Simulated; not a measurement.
# Fe2O2, PBE +U: a self-consistent calculation at fixed positions

Program: an electronic-structure code (development build), plane waves with its own PAW datasets. The cell is a known structure type with other elements put in, at an estimated volume. It was generated, and needn't be a real material.

## Input

Lengths are in Å, energies in eV and positions fractional. Keys for the starting density, mixing and convergence are left out.

```yaml
crystal:
  lattice:
    - [4.41106522, 2.20553261, 2.20553261]
    - [2.20553261, 4.41106522, 2.20553261]
    - [2.20553261, 2.20553261, 4.41106522]
  symmetry: { detect: false, time_reversal: true }
  atoms:
    - { symbol: Fe, position: [0.0, 0.0, 0.0], spin: 4.0 }
    - { symbol: Fe, position: [0.5, 0.5, 0.5], spin: -4.0 }
    - { symbol: O, position: [0.25, 0.25, 0.25] }
    - { symbol: O, position: [0.75, 0.75, 0.75] }
kpoints:
  mp_grid: { grid: [7, 7, 7], shift: [0.5, 0.5, 0.5] }
magnetization:
  spin_polarized: true
scf:
  occupations: { method: fermi_dirac }
  lower_state_search: "off"
hamiltonian:
  pseudopotentials: { kind: paw }
  xc: pbe
  hubbard:
    projectors: all-electron-ortho-atomic
    sites: [{ l: d, u_eff: 5.77, site: 0 }, { l: d, u_eff: 5.77, site: 1 }]
basis:
  ecutwfc: 420
```

## Result

- Free energy: -10091.6239 eV per cell, -2522.9060 eV per atom (its zero depends on the PAW datasets)
- Energy extrapolated to zero smearing: -10091.6239 eV per cell
- Valence electrons: 44
- k-points at the start of the run: 172
- Spin: collinear
- Total spin moment of the cell: about 0.0 μB

Electrons near each atom are the smooth valence density's integral over a sphere (radii in Å: Fe 1.40, O 0.95). The spheres may overlap, only waves up to 11 Å⁻¹ are summed, and the values aren't ionic charges. The spin moments are the program's own, from other spheres that don't overlap.

| Atom | Electrons | Spin moment, μB |
|---|---|---|
| Fe 1 | 15.27 | 3.50 |
| Fe 2 | 15.27 | -3.50 |
| O 3 | 5.69 | 0.00 |
| O 4 | 5.69 | 0.00 |

Long-wave Fourier components of the smooth valence density, as its integral over the cell times exp(-iG·r), in electrons:

| h k l | d, Å | Re | Im |
|---|---|---|---|
| 0 1 1 | 2.547 | 12.5 | 0.00 |
| 2 2 2 | 2.547 | 12.6 | 0.00 |
| 1 0 1 | 2.547 | 12.5 | 0.00 |
| 1 1 0 | 2.547 | 12.4 | 0.00 |
| 1 2 1 | 2.205 | 25.2 | 0.00 |
| 2 1 1 | 2.205 | 25.2 | 0.00 |
| 1 1 2 | 2.205 | 25.3 | 0.00 |
| 1 2 2 | 2.024 | -0.21 | 0.00 |
| 2 1 2 | 2.024 | 0.21 | 0.00 |
| 2 3 2 | 1.698 | -0.26 | 0.00 |
| 3 2 2 | 1.698 | 0.26 | 0.00 |
| 1 -1 0 | 1.560 | 16.6 | 0.00 |
| 2 3 3 | 1.560 | 16.8 | 0.00 |
| 0 1 -1 | 1.560 | 16.4 | 0.00 |

This state isn't known to be the ground state.
